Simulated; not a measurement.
# SnMnF6, r2SCAN +U: a self-consistent calculation at fixed positions

Program: an electronic-structure code (development build), plane waves with its own PAW datasets. The cell matches entry 1537431 of the Crystallography Open Database, at 0.968 times its volume per atom.

## Input

Lengths are in Å, energies in eV and positions fractional. Keys for the starting density, mixing and convergence are left out.

```yaml
crystal:
  lattice:
    - [2.6758402, 1.54489461, 4.66120481]
    - [-2.6758402, 1.54489461, 4.66120481]
    - [0.0, -3.08978922, 4.66120481]
  atoms:
    - { symbol: Sn, position: [0.0, 0.0, 0.0] }
    - { symbol: Mn, position: [0.5, 0.5, 0.5] }
    - { symbol: F, position: [0.421, 0.809, 0.019] }
    - { symbol: F, position: [0.019, 0.421, 0.809] }
    - { symbol: F, position: [0.809, 0.019, 0.421] }
    - { symbol: F, position: [0.579, 0.191, 0.981] }
    - { symbol: F, position: [0.981, 0.579, 0.191] }
    - { symbol: F, position: [0.191, 0.981, 0.579] }
kpoints:
  mp_grid: { grid: [4, 4, 4], shift: [0.0, 0.0, 0.0] }
magnetization:
  spin_polarized: true
scf:
  occupations: { method: gaussian, width: 0.0905 }
hamiltonian:
  pseudopotentials: { kind: paw }
  xc: r2scan
  hubbard:
    projectors: all-electron-ortho-atomic
    sites: [{ species: Mn, l: d, u_eff: 5.03 }]
basis:
  ecutwfc: 500
```

## Result

- Free energy: -14804.0998 eV per cell, -1850.5125 eV per atom (its zero depends on the PAW datasets)
- Energy extrapolated to zero smearing: -14804.0998 eV per cell
- Valence electrons: 71
- k-points at the start of the run: 14
- Spin: collinear
- Total spin moment of the cell: about 5.0 μB

Electrons near each atom are the smooth valence density's integral over a sphere (radii in Å: Sn 1.40, Mn 1.40, F 0.96). The spheres may overlap, only waves up to 11 Å⁻¹ are summed, and the values aren't ionic charges. The spin moments are the program's own, from other spheres that don't overlap.

| Atom | Electrons | Spin moment, μB |
|---|---|---|
| Sn 1 | 12.51 | 0.00 |
| Mn 2 | 13.29 | 4.58 |
| F 3 | 6.72 | 0.00 |
| F 4 | 6.72 | 0.00 |
| F 5 | 6.72 | 0.00 |
| F 6 | 6.72 | 0.00 |
| F 7 | 6.72 | 0.00 |
| F 8 | 6.72 | 0.00 |

Eigenvalues of the Hubbard occupation matrices (spin up; spin down):

- Mn 2 3d: 1.00 1.00 1.00 1.00 1.00; 0.01 0.01 0.01 0.03 0.03

Long-wave Fourier components of the smooth valence density, as its integral over the cell times exp(-iG·r), in electrons:

| h k l | d, Å | Re | Im |
|---|---|---|---|
| 1 1 1 | 4.661 | -1.54 | 0.00 |
| 0 0 1 | 4.399 | 4.21 | 0.00 |
| 0 1 0 | 4.399 | 4.21 | 0.00 |
| 1 0 0 | 4.399 | 4.21 | 0.00 |
| 1 1 0 | 3.863 | 16.7 | 0.00 |
| 0 1 1 | 3.863 | 16.7 | 0.00 |
| 1 0 1 | 3.863 | 16.7 | 0.00 |
| 1 2 1 | 2.791 | 20.9 | 0.00 |
| 2 1 1 | 2.791 | 20.9 | 0.00 |
| 1 1 2 | 2.791 | 20.9 | 0.00 |
| 0 1 -1 | 2.676 | 3.18 | 0.00 |
| 1 0 -1 | 2.676 | 3.18 | 0.00 |
| 1 -1 0 | 2.676 | 3.18 | 0.00 |
| 2 2 1 | 2.394 | -6.96 | 0.00 |

This state isn't known to be the ground state.
